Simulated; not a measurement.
# Eu2Cr2O8, a composed functional: a self-consistent calculation at fixed positions

Program: an electronic-structure code (development build), plane waves with its own PAW datasets. The cell is strained, with displaced atoms. It was generated, and needn't be a real material.

## Input

Lengths are in Å, energies in eV and positions fractional. Keys for the starting density, mixing and convergence are left out.

```yaml
crystal:
  lattice:
    - [-3.490427, 3.46395, 3.05841]
    - [3.489472, -3.468252, 3.062229]
    - [3.487426, 3.465251, -3.063319]
  atoms:
    - { symbol: Eu, position: [0.991859, 0.988798, 0.992124] }
    - { symbol: Eu, position: [0.748349, 0.229401, 0.483771] }
    - { symbol: Cr, position: [0.508979, 0.521273, 0.009172] }
    - { symbol: Cr, position: [0.23296, 0.735575, 0.504279] }
    - { symbol: O, position: [0.505154, 0.318593, 0.168449] }
    - { symbol: O, position: [0.073178, 0.381187, 0.315935] }
    - { symbol: O, position: [0.157996, 0.34244, 0.835574] }
    - { symbol: O, position: [0.073899, 0.754755, 0.680147] }
    - { symbol: O, position: [0.241503, 0.935652, 0.313579] }
    - { symbol: O, position: [0.672804, 0.47885, 0.811289] }
    - { symbol: O, position: [0.603786, 0.913424, 0.687364] }
    - { symbol: O, position: [0.667622, 0.854115, 0.165723] }
kpoints:
  mp_grid: { grid: [4, 4, 4], shift: [0.5, 0.5, 0.0] }
magnetization:
  spin_polarized: false
scf:
  occupations: { method: gaussian, width: 0.1045 }
  lower_state_search: standard
hamiltonian:
  pseudopotentials: { kind: paw }
  xc: { exchange: r2scan, correlation: pbe }
basis:
  ecutwfc: 500
```

## Result

- Free energy: -28867.2465 eV per cell, -2405.6039 eV per atom (its zero depends on the PAW datasets)
- Energy extrapolated to zero smearing: -28867.2082 eV per cell
- Valence electrons: 110
- k-points at the start of the run: 32
- Spin: not polarised

Electrons near each atom are the smooth valence density's integral over a sphere (radii in Å: Eu 1.40, Cr 1.40, O 0.95). The spheres may overlap, only waves up to 11 Å⁻¹ are summed, and the values aren't ionic charges.

| Atom | Electrons |
|---|---|
| Eu 1 | 14.95 |
| Eu 2 | 14.87 |
| Cr 3 | 17.14 |
| Cr 4 | 16.42 |
| O 5 | 5.81 |
| O 6 | 5.84 |
| O 7 | 5.86 |
| O 8 | 5.93 |
| O 9 | 5.76 |
| O 10 | 5.77 |
| O 11 | 5.80 |
| O 12 | 6.01 |

Long-wave Fourier components of the smooth valence density, as the integral over the cell of the density times exp(-iG·r), in electrons:

| h k l | d, Å | Re | Im |
|---|---|---|---|
| 1 -1 0 | 4.919 | 0.23 | 1.92 |
| 0 0 1 | 4.914 | 1.58 | -0.80 |
| 1 0 -1 | 4.602 | -2.62 | 0.46 |
| 0 1 0 | 4.600 | 0.63 | 1.74 |
| 0 1 -1 | 4.590 | 2.20 | 2.01 |
| 1 0 0 | 4.584 | 0.51 | 0.95 |
| 1 -1 -1 | 3.488 | 47.5 | -0.26 |
| 1 -1 1 | 3.465 | 47.8 | 0.53 |
| 1 1 -1 | 3.060 | 0.85 | -2.31 |
| 1 -2 0 | 2.778 | -7.07 | 3.96 |
| 2 -1 -1 | 2.777 | -3.71 | -7.57 |
| 1 0 -2 | 2.777 | -4.59 | -8.70 |
| 0 1 1 | 2.775 | -9.16 | -5.57 |
| 1 -2 1 | 2.770 | -6.61 | -7.07 |

This state isn't known to be the ground state. Spin polarisation was switched off, and a magnetic state may lie much lower.
